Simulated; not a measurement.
# Fe2In4Br8, PBE: a self-consistent calculation at fixed positions

Program: an electronic-structure code (development build), plane waves with its own PAW datasets. The cell is a known structure type with other elements put in, at an estimated volume. It was generated, and needn't be a real material.

## Input

Lengths are in Å, energies in eV and positions fractional. Keys for the starting density, mixing and convergence are left out.

```yaml
crystal:
  lattice:
    - [0.0, 5.740307, 5.740307]
    - [5.740307, 0.0, 5.740307]
    - [5.740307, 5.740307, 0.0]
  atoms:
    - { symbol: Fe, position: [0.0, 0.0, 0.0] }
    - { symbol: Fe, position: [0.25, 0.25, 0.25] }
    - { symbol: In, position: [0.625, 0.625, 0.625] }
    - { symbol: In, position: [0.125, 0.625, 0.625] }
    - { symbol: In, position: [0.625, 0.625, 0.125] }
    - { symbol: In, position: [0.625, 0.125, 0.625] }
    - { symbol: Br, position: [0.384, 0.384, 0.384] }
    - { symbol: Br, position: [0.402, 0.866, 0.866] }
    - { symbol: Br, position: [0.384, 0.384, 0.848] }
    - { symbol: Br, position: [0.866, 0.402, 0.866] }
    - { symbol: Br, position: [0.848, 0.384, 0.384] }
    - { symbol: Br, position: [0.866, 0.866, 0.866] }
    - { symbol: Br, position: [0.384, 0.848, 0.384] }
    - { symbol: Br, position: [0.866, 0.866, 0.402] }
kpoints:
  mp_grid: { grid: [3, 3, 3], shift: [0.0, 0.0, 0.0] }
magnetization:
  spin_polarized: false
scf:
  occupations: { method: fermi_dirac }
  lower_state_search: "off"
hamiltonian:
  pseudopotentials: { kind: paw }
  xc: pbe
basis:
  ecutwfc: 420
```

## Result

- Free energy: -53614.9151 eV per cell, -3829.6368 eV per atom (its zero depends on the PAW datasets)
- Energy extrapolated to zero smearing: -53614.5064 eV per cell
- Valence electrons: 140
- k-points at the start of the run: 4
- Spin: not polarised

Electrons near each atom are the smooth valence density's integral over a sphere (radii in Å: Fe 1.40, In 1.40, Br 1.40). The spheres may overlap, only waves up to 11 Å⁻¹ are summed, and the values aren't ionic charges.

| Atom | Electrons |
|---|---|
| Fe 1 | 15.08 |
| Fe 2 | 15.08 |
| In 3 | 11.50 |
| In 4 | 11.50 |
| In 5 | 11.50 |
| In 6 | 11.50 |
| Br 7 | 6.15 |
| Br 8 | 6.15 |
| Br 9 | 6.15 |
| Br 10 | 6.15 |
| Br 11 | 6.15 |
| Br 12 | 6.15 |
| Br 13 | 6.15 |
| Br 14 | 6.15 |

Long-wave Fourier components of the smooth valence density, as its integral over the cell times exp(-iG·r), in electrons:

| h k l | d, Å | Re | Im |
|---|---|---|---|
| 0 0 1 | 6.628 | -3.99 | 3.99 |
| 0 1 0 | 6.628 | -3.99 | 3.99 |
| 1 0 0 | 6.628 | -3.99 | 3.99 |
| 1 1 1 | 6.628 | -3.99 | -3.99 |
| 0 1 -1 | 4.059 | 26.6 | 0.00 |
| 1 0 -1 | 4.059 | 26.6 | 0.00 |
| 1 1 2 | 4.059 | 26.6 | 0.00 |
| 1 2 1 | 4.059 | 26.6 | 0.00 |
| 1 -1 0 | 4.059 | 26.6 | 0.00 |
| 2 1 1 | 4.059 | 26.6 | 0.00 |
| 0 1 2 | 3.462 | 23.6 | 23.6 |
| 0 2 1 | 3.462 | 23.6 | 23.6 |
| 1 0 2 | 3.462 | 23.6 | 23.6 |
| 1 1 -1 | 3.462 | 23.6 | -23.6 |

This state isn't known to be the ground state.
